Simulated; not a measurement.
# P4Cu7NiBa, r2SCAN: a self-consistent calculation at fixed positions

Program: an electronic-structure code (development build), plane waves with its own PAW datasets. The cell is a crystal's, with a point defect. It was generated, and needn't be a real material.

## Input

Lengths are in Å, energies in eV and positions fractional. Keys for the starting density, mixing and convergence are left out.

```yaml
crystal:
  lattice:
    - [-0.014656, -0.043616, 3.796111]
    - [4.917805, -4.945387, 1.936111]
    - [4.975845, 4.988771, -1.97463]
  atoms:
    - { symbol: P, position: [0.423497, 0.81211, 0.658458] }
    - { symbol: P, position: [0.229691, 0.335881, 0.805665] }
    - { symbol: P, position: [0.587459, 0.186867, 0.339319] }
    - { symbol: P, position: [0.763785, 0.655782, 0.195476] }
    - { symbol: Cu, position: [0.663231, 0.566724, 0.891486] }
    - { symbol: Cu, position: [0.233575, 0.103723, 0.564131] }
    - { symbol: Cu, position: [0.322112, 0.431151, 0.10887] }
    - { symbol: Cu, position: [0.775217, 0.895554, 0.443712] }
    - { symbol: Cu, position: [0.355097, 0.653703, 0.378549] }
    - { symbol: Ni, position: [0.010855, 0.617628, 0.649156] }
    - { symbol: Cu, position: [0.623021, 0.357701, 0.613529] }
    - { symbol: Cu, position: [0.999529, 0.392595, 0.35603] }
    - { symbol: Ba, position: [0.99968, 0.99871, 0.0046] }
kpoints:
  mp_grid: { grid: [5, 3, 3], shift: [0.5, 0.5, 0.0] }
magnetization:
  spin_polarized: false
scf:
  occupations: { method: fermi_dirac }
  lower_state_search: "off"
hamiltonian:
  pseudopotentials: { kind: paw }
  xc: r2scan
total_charge: -1
basis:
  ecutwfc: 500
```

## Result

- Free energy: -61255.3416 eV per cell, -4711.9494 eV per atom (its zero depends on the PAW datasets)
- Energy extrapolated to zero smearing: -61255.2697 eV per cell
- Valence electrons: 182
- k-points at the start of the run: 23
- Spin: not polarised

Electrons near each atom are the smooth valence density's integral over a sphere (radii in Å: P 1.39, Cu 1.40, Ni 1.38, Ba 1.40). The spheres may overlap, only waves up to 11 Å⁻¹ are summed, and the values aren't ionic charges.

| Atom | Electrons |
|---|---|
| P 1 | 5.14 |
| P 2 | 5.06 |
| P 3 | 5.10 |
| P 4 | 5.18 |
| Cu 5 | 19.03 |
| Cu 6 | 19.15 |
| Cu 7 | 19.04 |
| Cu 8 | 19.16 |
| Cu 9 | 19.23 |
| Ni 10 | 18.18 |
| Cu 11 | 19.17 |
| Cu 12 | 19.24 |
| Ba 13 | 7.45 |

Long-wave Fourier components of the smooth valence density, as its integral over the cell times exp(-iG·r), in electrons:

| h k l | d, Å | Re | Im |
|---|---|---|---|
| 0 0 1 | 7.024 | -47.0 | -0.56 |
| 0 1 0 | 6.964 | -45.6 | 0.80 |
| 0 1 1 | 4.947 | -15.1 | 0.76 |
| 0 1 -1 | 4.944 | -15.4 | -1.47 |
| 1 1 -1 | 3.571 | -4.18 | -2.39 |
| 1 0 -1 | 3.553 | 2.60 | 2.71 |
| 1 1 0 | 3.534 | -3.95 | 2.21 |
| 1 0 0 | 3.516 | -0.67 | -3.00 |
| 0 0 2 | 3.512 | 22.3 | -0.07 |
| 0 2 0 | 3.482 | 23.3 | 1.45 |
| 0 1 2 | 3.136 | -4.46 | -2.77 |
| 0 1 -2 | 3.135 | 44.9 | 0.79 |
| 0 2 1 | 3.120 | 38.3 | -1.61 |
| 0 2 -1 | 3.119 | -6.71 | -1.85 |

This state isn't known to be the ground state.
